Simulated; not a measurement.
# Bi2N4Br2Sr2, PBE0: a self-consistent calculation at fixed positions

Program: an electronic-structure code (development build), plane waves with its own PAW datasets. The cell is a known structure type with other elements put in, at an estimated volume. It was generated, and needn't be a real material.

## Input

Lengths are in Å, energies in eV and positions fractional. Keys for the starting density, mixing and convergence are left out.

```yaml
crystal:
  lattice:
    - [5.811367, 0.0, 0.0]
    - [2.905684, -6.46096, 0.0]
    - [0.0, 0.0, -5.688845]
  atoms:
    - { symbol: Bi, position: [0.0796, 0.8408, 0.75] }
    - { symbol: Bi, position: [0.9204, 0.1592, 0.25] }
    - { symbol: "N", position: [0.247, 0.0, 0.0] }
    - { symbol: "N", position: [0.753, 0.0, 0.5] }
    - { symbol: "N", position: [0.753, 0.0, 0.0] }
    - { symbol: "N", position: [0.247, 0.0, 0.5] }
    - { symbol: Br, position: [0.7456, 0.5088, 0.75] }
    - { symbol: Br, position: [0.2544, 0.4912, 0.25] }
    - { symbol: Sr, position: [0.3943, 0.2114, 0.75] }
    - { symbol: Sr, position: [0.6057, 0.7886, 0.25] }
kpoints:
  mp_grid: { grid: [2, 2, 2], shift: [0, 0, 0] }
magnetization:
  spin_polarized: false
scf:
  occupations: { method: cold, width: 0.1388 }
hamiltonian:
  pseudopotentials: { kind: paw }
  xc: pbe0
basis:
  ecutwfc: 420
```

## Result

The hybrid ran on the mesh above. Its free energy and density were then corrected to a 4×3×3 mesh, by adding the change that a PBE run showed between the two meshes.

- Free energy: -38991.0902 eV per cell, -3899.1090 eV per atom (its zero depends on the PAW datasets)
- Valence electrons: 84
- k-points at the start of the run: 6
- Spin: not polarised

Electrons near each atom are the smooth valence density's integral over a sphere (radii in Å: Bi 1.40, N 1.02, Br 1.40, Sr 1.40). The spheres may overlap, only waves up to 11 Å⁻¹ are summed, and the values aren't ionic charges.

| Atom | Electrons |
|---|---|
| Bi 1 | 12.81 |
| Bi 2 | 12.81 |
| N 3 | 4.66 |
| N 4 | 4.66 |
| N 5 | 4.66 |
| N 6 | 4.66 |
| Br 7 | 6.10 |
| Br 8 | 6.10 |
| Sr 9 | 8.15 |
| Sr 10 | 8.15 |

Long-wave Fourier components of the smooth valence density, as its integral over the cell times exp(-iG·r), in electrons:

| h k l | d, Å | Re | Im |
|---|---|---|---|
| 0 1 0 | 6.461 | 24.6 | 0.00 |
| 1 0 0 | 5.300 | 8.88 | 0.00 |
| 1 1 0 | 5.300 | 8.88 | 0.00 |
| 0 1 1 | 4.270 | -5.48 | 0.00 |
| 0 1 -1 | 4.270 | 5.48 | 0.00 |
| 1 0 1 | 3.878 | 8.37 | 0.00 |
| 1 0 -1 | 3.878 | -8.37 | 0.00 |
| 1 1 1 | 3.878 | -8.37 | 0.00 |
| 1 1 -1 | 3.878 | 8.37 | 0.00 |
| 1 -1 0 | 3.460 | 6.40 | 0.00 |
| 1 2 0 | 3.460 | 6.40 | 0.00 |
| 0 2 0 | 3.231 | 4.79 | 0.00 |
| 1 2 1 | 2.956 | -29.4 | 0.00 |
| 1 2 -1 | 2.956 | 29.4 | 0.00 |

This state isn't known to be the ground state.
